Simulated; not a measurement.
# Zr8P8, r2SCAN: a self-consistent calculation at fixed positions

Program: an electronic-structure code (development build), plane waves with its own PAW datasets. The cell is a known structure type with other elements put in, at an estimated volume. It was generated, and needn't be a real material.

## Input

Lengths are in Å, energies in eV and positions fractional. Keys for the starting density, mixing and convergence are left out.

```yaml
crystal:
  lattice:
    - [5.947682, 0.0, 0.0]
    - [0.0, 5.263624, 0.0]
    - [0.792612, 0.0, 9.634339]
  atoms:
    - { symbol: Zr, position: [0.8852, 0.3876, 0.3299] }
    - { symbol: Zr, position: [0.6148, 0.8876, 0.1701] }
    - { symbol: Zr, position: [0.1148, 0.6124, 0.6701] }
    - { symbol: Zr, position: [0.3852, 0.1124, 0.8299] }
    - { symbol: Zr, position: [0.1964, 0.6597, 0.0293] }
    - { symbol: Zr, position: [0.3036, 0.1597, 0.4707] }
    - { symbol: Zr, position: [0.8036, 0.3403, 0.9707] }
    - { symbol: Zr, position: [0.6964, 0.8403, 0.5293] }
    - { symbol: P, position: [0.02452, 0.8952, 0.29198] }
    - { symbol: P, position: [0.47548, 0.3952, 0.20802] }
    - { symbol: P, position: [0.97548, 0.1048, 0.70802] }
    - { symbol: P, position: [0.52452, 0.6048, 0.79198] }
    - { symbol: P, position: [0.19248, 0.1565, 0.11252] }
    - { symbol: P, position: [0.30752, 0.6565, 0.38748] }
    - { symbol: P, position: [0.80752, 0.8435, 0.88748] }
    - { symbol: P, position: [0.69248, 0.3435, 0.61252] }
kpoints:
  mp_grid: { grid: [3, 4, 2], shift: [0.5, 0.0, 0.0] }
magnetization:
  spin_polarized: false
scf:
  occupations: { method: gaussian, width: 0.1532 }
  lower_state_search: "off"
hamiltonian:
  pseudopotentials: { kind: paw }
  xc: r2scan
basis:
  ecutwfc: 500
```

## Result

- Free energy: -39645.0665 eV per cell, -2477.8167 eV per atom (its zero depends on the PAW datasets)
- Energy extrapolated to zero smearing: -39645.0141 eV per cell
- Valence electrons: 136
- k-points at the start of the run: 12
- Spin: not polarised

Electrons near each atom are the smooth valence density's integral over a sphere (radii in Å: Zr 1.40, P 1.39). The spheres may overlap, only waves up to 11 Å⁻¹ are summed, and the values aren't ionic charges.

| Atom | Electrons |
|---|---|
| Zr 1 | 9.97 |
| Zr 2 | 9.97 |
| Zr 3 | 9.97 |
| Zr 4 | 9.97 |
| Zr 5 | 10.03 |
| Zr 6 | 10.03 |
| Zr 7 | 10.03 |
| Zr 8 | 10.03 |
| P 9 | 4.80 |
| P 10 | 4.80 |
| P 11 | 4.80 |
| P 12 | 4.80 |
| P 13 | 4.75 |
| P 14 | 4.75 |
| P 15 | 4.75 |
| P 16 | 4.75 |

Long-wave Fourier components of the smooth valence density, as the integral over the cell of the density times exp(-iG·r), in electrons:

| h k l | d, Å | Re | Im |
|---|---|---|---|
| 1 0 1 | 5.244 | 3.16 | 0.00 |
| 1 0 -1 | 4.873 | -5.51 | 0.00 |
| 0 0 2 | 4.817 | 4.63 | 0.00 |
| 0 1 1 | 4.619 | -2.87 | 0.00 |
| 0 1 -1 | 4.619 | -2.87 | 0.00 |
| 1 1 0 | 3.936 | -12.3 | 0.00 |
| 1 -1 0 | 3.936 | -12.3 | 0.00 |
| 1 1 1 | 3.715 | 3.61 | 0.00 |
| 1 -1 1 | 3.715 | -3.61 | 0.00 |
| 1 1 -1 | 3.576 | 17.2 | 0.00 |
| 1 -1 -1 | 3.576 | -17.2 | 0.00 |
| 0 1 2 | 3.554 | 13.1 | 0.00 |
| 0 1 -2 | 3.554 | -13.1 | 0.00 |
| 1 1 2 | 3.133 | 9.78 | 0.00 |

This state isn't known to be the ground state.
